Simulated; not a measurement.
# Cl8Pa2, a composed functional: a self-consistent calculation at fixed positions

Program: an electronic-structure code (development build), plane waves with its own PAW datasets. The cell matches entry 4031206 of the Crystallography Open Database, at 1.042 times its volume per atom.

## Input

Lengths are in Å, energies in eV and positions fractional. Keys for the starting density, mixing and convergence are left out.

```yaml
crystal:
  lattice:
    - [-4.246382, 4.246382, 3.792191]
    - [4.246382, -4.246382, 3.792191]
    - [4.246382, 4.246382, -3.792191]
  atoms:
    - { symbol: Cl, position: [0.352, 0.795, 0.557] }
    - { symbol: Cl, position: [0.795, 0.738, 0.443] }
    - { symbol: Cl, position: [0.738, 0.795, 0.943] }
    - { symbol: Cl, position: [0.795, 0.352, 0.057] }
    - { symbol: Cl, position: [0.648, 0.205, 0.443] }
    - { symbol: Cl, position: [0.205, 0.648, 0.943] }
    - { symbol: Cl, position: [0.262, 0.205, 0.057] }
    - { symbol: Cl, position: [0.205, 0.262, 0.557] }
    - { symbol: Pa, position: [0.125, 0.875, 0.25] }
    - { symbol: Pa, position: [0.875, 0.125, 0.75] }
kpoints:
  mp_grid: { grid: [2, 2, 2], shift: [0, 0, 0] }
magnetization:
  spin_polarized: false
scf:
  occupations: { method: cold, width: 0.021 }
hamiltonian:
  pseudopotentials: { kind: paw }
  xc:
    exchange: pbe
    correlation: pbe
    exx: { coeff: 0.144, omega: 0.179 }
basis:
  ecutwfc: 420
```

## Result

The hybrid ran on the mesh above. Its free energy and density were then corrected to a 3×3×3 mesh, by adding the change that a PBE run showed between the two meshes.

- Free energy: -35953.8379 eV per cell, -3595.3838 eV per atom (its zero depends on the PAW datasets)
- Valence electrons: 82
- k-points at the start of the run: 4
- Spin: not polarised

Electrons near each atom are the smooth valence density's integral over a sphere (radii in Å: Cl 1.28, Pa 1.40). The spheres may overlap, only waves up to 11 Å⁻¹ are summed, and the values aren't ionic charges.

| Atom | Electrons |
|---|---|
| Cl 1 | 6.25 |
| Cl 2 | 6.25 |
| Cl 3 | 6.25 |
| Cl 4 | 6.25 |
| Cl 5 | 6.25 |
| Cl 6 | 6.25 |
| Cl 7 | 6.25 |
| Cl 8 | 6.25 |
| Pa 9 | 9.52 |
| Pa 10 | 9.52 |

Long-wave Fourier components of the smooth valence density, as its integral over the cell times exp(-iG·r), in electrons:

| h k l | d, Å | Re | Im |
|---|---|---|---|
| 0 1 0 | 5.657 | 11.7 | 0.00 |
| 0 1 -1 | 5.657 | -11.7 | 0.00 |
| 1 0 0 | 5.657 | 11.7 | 0.00 |
| 1 0 -1 | 5.657 | 11.7 | 0.00 |
| 1 -1 1 | 4.246 | -19.2 | 0.00 |
| 1 -1 -1 | 4.246 | 19.2 | 0.00 |
| 0 1 1 | 3.396 | -1.00 | 0.00 |
| 0 1 -2 | 3.396 | 1.00 | 0.00 |
| 1 0 1 | 3.396 | 1.00 | 0.00 |
| 1 0 -2 | 3.396 | 1.00 | 0.00 |
| 1 -2 0 | 3.396 | 1.00 | 0.00 |
| 1 -2 1 | 3.396 | 1.00 | 0.00 |
| 2 -1 0 | 3.396 | 1.00 | 0.00 |
| 2 -1 -1 | 3.396 | -1.00 | 0.00 |

This state isn't known to be the ground state.
